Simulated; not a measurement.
# Bi2Te2S, r2SCAN: a self-consistent calculation at fixed positions

Program: an electronic-structure code (development build), plane waves with its own PAW datasets. The cell matches entry 1011150 of the Crystallography Open Database, at 1.004 times its volume per atom.

## Input

Lengths are in Å, energies in eV and positions fractional. Keys for the starting density, mixing and convergence are left out.

```yaml
crystal:
  lattice:
    - [0.905021, -4.226944, 0.0]
    - [0.905021, -2.016585, -3.7149]
    - [9.418569, 4.226944, 0.0]
  atoms:
    - { symbol: Bi, position: [0.784, 0.608, 0.176] }
    - { symbol: Bi, position: [0.216, 0.392, 0.824] }
    - { symbol: Te, position: [0.576, 0.212, 0.364] }
    - { symbol: Te, position: [0.424, 0.788, 0.636] }
    - { symbol: S, position: [0.0, 0.0, 0.0] }
kpoints:
  mp_grid: { grid: [5, 5, 2], shift: [0.5, 0.0, 0.0] }
magnetization:
  spin_polarized: false
scf:
  occupations: { method: fermi_dirac, width: 0.066 }
  lower_state_search: "off"
hamiltonian:
  pseudopotentials: { kind: paw }
  xc: r2scan
basis:
  ecutwfc: 500
```

## Result

- Free energy: -39719.0402 eV per cell, -7943.8080 eV per atom (its zero depends on the PAW datasets)
- Energy extrapolated to zero smearing: -39719.0402 eV per cell
- Valence electrons: 68
- k-points at the start of the run: 18
- Spin: not polarised

Electrons near each atom are the smooth valence density's integral over a sphere (radii in Å: Bi 1.40, Te 1.40, S 1.32). The spheres may overlap, only waves up to 11 Å⁻¹ are summed, and the values aren't ionic charges.

| Atom | Electrons |
|---|---|
| Bi 1 | 12.60 |
| Bi 2 | 12.60 |
| Te 3 | 14.02 |
| Te 4 | 14.02 |
| S 5 | 5.20 |

Long-wave Fourier components of the smooth valence density, as its integral over the cell times exp(-iG·r), in electrons:

| h k l | d, Å | Re | Im |
|---|---|---|---|
| 0 0 1 | 10.017 | -1.77 | 0.00 |
| 0 0 2 | 5.009 | -12.8 | 0.00 |
| 0 1 0 | 3.715 | -6.04 | 0.00 |
| 1 0 -1 | 3.715 | -6.04 | 0.00 |
| 1 1 0 | 3.715 | -6.04 | 0.00 |
| 1 0 0 | 3.633 | -11.9 | 0.00 |
| 1 1 -1 | 3.633 | -11.9 | 0.00 |
| 0 1 1 | 3.633 | -11.9 | 0.00 |
| 1 1 1 | 3.351 | -0.84 | 0.00 |
| 0 1 -1 | 3.351 | -0.84 | 0.00 |
| 1 0 -2 | 3.351 | -0.84 | 0.00 |
| 0 0 3 | 3.339 | 3.22 | 0.00 |
| 1 0 1 | 3.178 | 37.3 | 0.00 |
| 1 1 -2 | 3.178 | 37.3 | 0.00 |

This state isn't known to be the ground state.
